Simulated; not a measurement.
# TmSe, LDA: a self-consistent calculation at fixed positions

Program: an electronic-structure code (development build), plane waves with its own PAW datasets. The cell matches entry 1538171 of the Crystallography Open Database, at 0.978 times its volume per atom.

## Input

Lengths are in Å, energies in eV and positions fractional. Keys for the starting density, mixing and convergence are left out.

```yaml
crystal:
  lattice:
    - [0.0, 2.79921574, 2.79921574]
    - [2.79921574, 0.0, 2.79921574]
    - [2.79921574, 2.79921574, 0.0]
  atoms:
    - { symbol: Tm, position: [0.5, 0.5, 0.5] }
    - { symbol: Se, position: [0.0, 0.0, 0.0] }
kpoints:
  mp_grid: { grid: [6, 6, 6], shift: [0.0, 0.0, 0.0] }
magnetization:
  spin_polarized: false
scf:
  occupations: { method: fermi_dirac, width: 0.1446 }
  lower_state_search: "off"
hamiltonian:
  pseudopotentials: { kind: paw }
  xc: lda
basis:
  ecutwfc: 420
```

## Result

- Free energy: -18069.7653 eV per cell, -9034.8827 eV per atom (its zero depends on the PAW datasets)
- Energy extrapolated to zero smearing: -18069.4987 eV per cell
- Valence electrons: 39
- k-points at the start of the run: 16
- Spin: not polarised

Electrons near each atom are the smooth valence density's integral over a sphere (radii in Å: Tm 1.40, Se 1.40). The spheres may overlap, only waves up to 11 Å⁻¹ are summed, and the values aren't ionic charges.

| Atom | Electrons |
|---|---|
| Tm 1 | 21.00 |
| Se 2 | 15.27 |

Long-wave Fourier components of the smooth valence density, as its integral over the cell times exp(-iG·r), in electrons:

| h k l | d, Å | Re | Im |
|---|---|---|---|
| 0 0 1 | 3.232 | -5.01 | 0.00 |
| 0 1 0 | 3.232 | -5.01 | 0.00 |
| 1 0 0 | 3.232 | -5.01 | 0.00 |
| 1 1 1 | 3.232 | -5.01 | 0.00 |
| 0 1 1 | 2.799 | 25.6 | 0.00 |
| 1 0 1 | 2.799 | 25.6 | 0.00 |
| 1 1 0 | 2.799 | 25.6 | 0.00 |
| 0 1 -1 | 1.979 | 19.2 | 0.00 |
| 1 0 -1 | 1.979 | 19.2 | 0.00 |
| 1 1 2 | 1.979 | 19.2 | 0.00 |
| 1 2 1 | 1.979 | 19.2 | 0.00 |
| 1 -1 0 | 1.979 | 19.2 | 0.00 |
| 2 1 1 | 1.979 | 19.2 | 0.00 |
| 0 1 2 | 1.688 | -3.20 | 0.00 |

This state isn't known to be the ground state.
